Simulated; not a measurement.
# SeI4, PBEsol: a self-consistent calculation at fixed positions

Program: an electronic-structure code (development build), plane waves with its own PAW datasets. The system is an isolated atom, molecule or cluster in a periodic box.

## Input

Lengths are in Å, energies in eV and positions fractional. Keys for the starting density, mixing and convergence are left out.

```yaml
crystal:
  lattice:
    - [12.118968, 0.0, 0.0]
    - [0.0, 12.118968, 0.0]
    - [0.0, 0.0, 12.118968]
  atoms:
    - { symbol: Se, position: [0.5, 0.5, 0.5] }
    - { symbol: I, position: [0.626305739, 0.626305739, 0.626305739] }
    - { symbol: I, position: [0.626305739, 0.373694261, 0.373694261] }
    - { symbol: I, position: [0.373694261, 0.626305739, 0.373694261] }
    - { symbol: I, position: [0.373694261, 0.373694261, 0.626305739] }
kpoints:
  mp_grid: { grid: [1, 1, 1], shift: [0.0, 0.0, 0.0] }
magnetization:
  spin_polarized: false
scf:
  occupations: { method: fermi_dirac, width: 0.0105 }
  lower_state_search: "off"
hamiltonian:
  pseudopotentials: { kind: paw }
  xc: pbesol
basis:
  ecutwfc: 420
```

## Result

- Free energy: -35152.2282 eV per cell, -7030.4456 eV per atom (its zero depends on the PAW datasets)
- Energy extrapolated to zero smearing: -35152.2282 eV per cell
- Valence electrons: 84
- k-points at the start of the run: 1
- Spin: not polarised

Electrons near each atom are the smooth valence density's integral over a sphere (radii in Å: Se 1.40, I 1.40). The spheres may overlap, only waves up to 11 Å⁻¹ are summed, and the values aren't ionic charges.

| Atom | Electrons |
|---|---|
| Se 1 | 14.76 |
| I 2 | 15.02 |
| I 3 | 15.02 |
| I 4 | 15.02 |
| I 5 | 15.02 |

Long-wave Fourier components of the smooth valence density, as its integral over the cell times exp(-iG·r), in electrons:

| h k l | d, Å | Re | Im |
|---|---|---|---|
| 0 0 1 | 12.119 | -61.4 | 0.00 |
| 0 1 0 | 12.119 | -61.4 | 0.00 |
| 1 0 0 | 12.119 | -61.4 | 0.00 |
| 0 1 1 | 8.569 | 46.0 | 0.00 |
| 0 1 -1 | 8.569 | 46.0 | 0.00 |
| 1 0 1 | 8.569 | 46.0 | 0.00 |
| 1 0 -1 | 8.569 | 46.0 | 0.00 |
| 1 1 0 | 8.569 | 46.0 | 0.00 |
| 1 -1 0 | 8.569 | 46.0 | 0.00 |
| 1 1 1 | 6.997 | -35.5 | -21.9 |
| 1 1 -1 | 6.997 | -35.5 | 21.9 |
| 1 -1 1 | 6.997 | -35.5 | 21.9 |
| 1 -1 -1 | 6.997 | -35.5 | -21.9 |
| 0 0 2 | 6.059 | 13.3 | 0.00 |

This state isn't known to be the ground state.
